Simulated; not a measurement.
# O3VCu, PBE +U: a self-consistent calculation at fixed positions

Program: an electronic-structure code (development build), plane waves with its own PAW datasets. The cell matches entry 1526340 of the Crystallography Open Database, at 1.009 times its volume per atom.

## Input

Lengths are in Å, energies in eV and positions fractional. Keys for the starting density, mixing and convergence are left out.

```yaml
crystal:
  lattice:
    - [4.97932924, 0.0, 0.0]
    - [2.38118373, 4.86705713, 0.0]
    - [-2.41339902, 1.15009206, 4.14216284]
  atoms:
    - { symbol: O, position: [0.3546, 0.2248, 0.9717] }
    - { symbol: V, position: [0.2087, 0.9368, 0.852] }
    - { symbol: O, position: [0.0112, 0.7636, 0.5628] }
    - { symbol: O, position: [0.2734, 0.7679, 0.2073] }
    - { symbol: Cu, position: [0.2214, 0.429, 0.3612] }
kpoints:
  mp_grid: { grid: [5, 4, 4], shift: [0.0, 0.0, 0.5] }
magnetization:
  spin_polarized: true
scf:
  occupations: { method: fermi_dirac, width: 0.0946 }
hamiltonian:
  pseudopotentials: { kind: paw }
  xc: pbe
  hubbard:
    projectors: all-electron-ortho-atomic
    sites:
      - { species: Cu, l: d, u_eff: 5.15 }
      - { species: V, l: d, u_eff: 2.35 }
basis:
  ecutwfc: 420
```

## Result

- Free energy: -11232.3467 eV per cell, -2246.4693 eV per atom (its zero depends on the PAW datasets)
- Energy extrapolated to zero smearing: -11232.3040 eV per cell
- Valence electrons: 50
- k-points at the start of the run: 40
- Spin: collinear
- Total spin moment of the cell: about 0.0 μB

Electrons near each atom are the smooth valence density's integral over a sphere (radii in Å: O 0.95, V 1.40, Cu 1.40). The spheres may overlap, only waves up to 11 Å⁻¹ are summed, and the values aren't ionic charges. The spin moments are the program's own, from other spheres that don't overlap.

| Atom | Electrons | Spin moment, μB |
|---|---|---|
| O 1 | 5.41 | -0.42 |
| V 2 | 12.72 | 0.88 |
| O 3 | 5.50 | -0.36 |
| O 4 | 5.52 | -0.32 |
| Cu 5 | 18.00 | -0.16 |

Long-wave Fourier components of the smooth valence density, as the integral over the cell of the density times exp(-iG·r), in electrons:

| h k l | d, Å | Re | Im |
|---|---|---|---|
| 0 1 0 | 4.690 | -3.71 | 2.22 |
| 0 0 1 | 4.142 | -2.82 | -6.75 |
| 1 0 -1 | 4.102 | 0.28 | -2.51 |
| 1 1 0 | 4.102 | -2.29 | 11.8 |
| 1 0 0 | 3.758 | 6.42 | -33.8 |
| 1 1 -1 | 3.637 | -6.38 | -21.3 |
| 0 1 1 | 3.622 | 10.4 | 15.5 |
| 0 1 -1 | 2.760 | 16.8 | -16.3 |
| 1 -1 -1 | 2.730 | -20.1 | -13.2 |
| 1 2 0 | 2.682 | 17.6 | -1.58 |
| 1 1 1 | 2.501 | 14.8 | -6.77 |
| 2 1 -1 | 2.488 | -13.2 | -4.30 |
| 1 0 -2 | 2.465 | -18.3 | 3.53 |
| 1 -1 0 | 2.403 | 1.38 | -0.56 |

This state isn't known to be the ground state.
